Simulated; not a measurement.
# NiCl2, PBE: a self-consistent calculation at fixed positions

Program: an electronic-structure code (development build), plane waves with its own PAW datasets. The cell is strained, with displaced atoms. It was generated, and needn't be a real material.

## Input

Lengths are in Å, energies in eV and positions fractional. Keys for the starting density, mixing and convergence are left out.

```yaml
crystal:
  lattice:
    - [3.426155, 0.01239, -0.002344]
    - [-1.702347, 2.966435, -0.0072]
    - [-0.010977, -1.997517, 5.631695]
  atoms:
    - { symbol: Ni, position: [0.975277, 0.989486, 0.012372] }
    - { symbol: Cl, position: [0.27012, 0.500587, 0.757405] }
    - { symbol: Cl, position: [0.743064, 0.497967, 0.256304] }
kpoints:
  mp_grid: { grid: [6, 6, 3], shift: [0.0, 0.5, 0.5] }
magnetization:
  spin_polarized: false
scf:
  occupations: { method: fermi_dirac }
  lower_state_search: "off"
hamiltonian:
  pseudopotentials: { kind: paw }
  xc: pbe
basis:
  ecutwfc: 420
```

## Result

- Free energy: -7999.8601 eV per cell, -2666.6200 eV per atom (its zero depends on the PAW datasets)
- Energy extrapolated to zero smearing: -7999.7563 eV per cell
- Valence electrons: 32
- k-points at the start of the run: 54
- Spin: not polarised

Electrons near each atom are the smooth valence density's integral over a sphere (radii in Å: Ni 1.38, Cl 1.28). The spheres may overlap, only waves up to 11 Å⁻¹ are summed, and the values aren't ionic charges.

| Atom | Electrons |
|---|---|
| Ni 1 | 17.35 |
| Cl 2 | 6.19 |
| Cl 3 | 6.21 |

Long-wave Fourier components of the smooth valence density, as its integral over the cell times exp(-iG·r), in electrons:

| h k l | d, Å | Re | Im |
|---|---|---|---|
| 0 0 1 | 5.626 | 16.3 | -1.26 |
| 1 0 0 | 2.930 | 12.6 | 2.09 |
| 0 1 -1 | 2.930 | 13.3 | 1.92 |
| 1 -1 0 | 2.914 | 13.8 | 1.17 |
| 0 0 2 | 2.813 | 6.69 | -1.50 |
| 1 0 -1 | 2.812 | 6.46 | 3.04 |
| 0 1 0 | 2.799 | 6.80 | 0.84 |
| 1 -1 1 | 2.794 | 6.88 | 0.71 |
| 0 1 -2 | 2.437 | 16.6 | 3.10 |
| 1 0 1 | 2.428 | 16.8 | 0.55 |
| 1 -1 -1 | 2.421 | 16.6 | 2.00 |
| 1 0 -2 | 2.237 | 11.1 | 3.53 |
| 1 -1 2 | 2.227 | 11.0 | -0.70 |
| 0 1 1 | 2.225 | 11.3 | -0.12 |

This state isn't known to be the ground state.
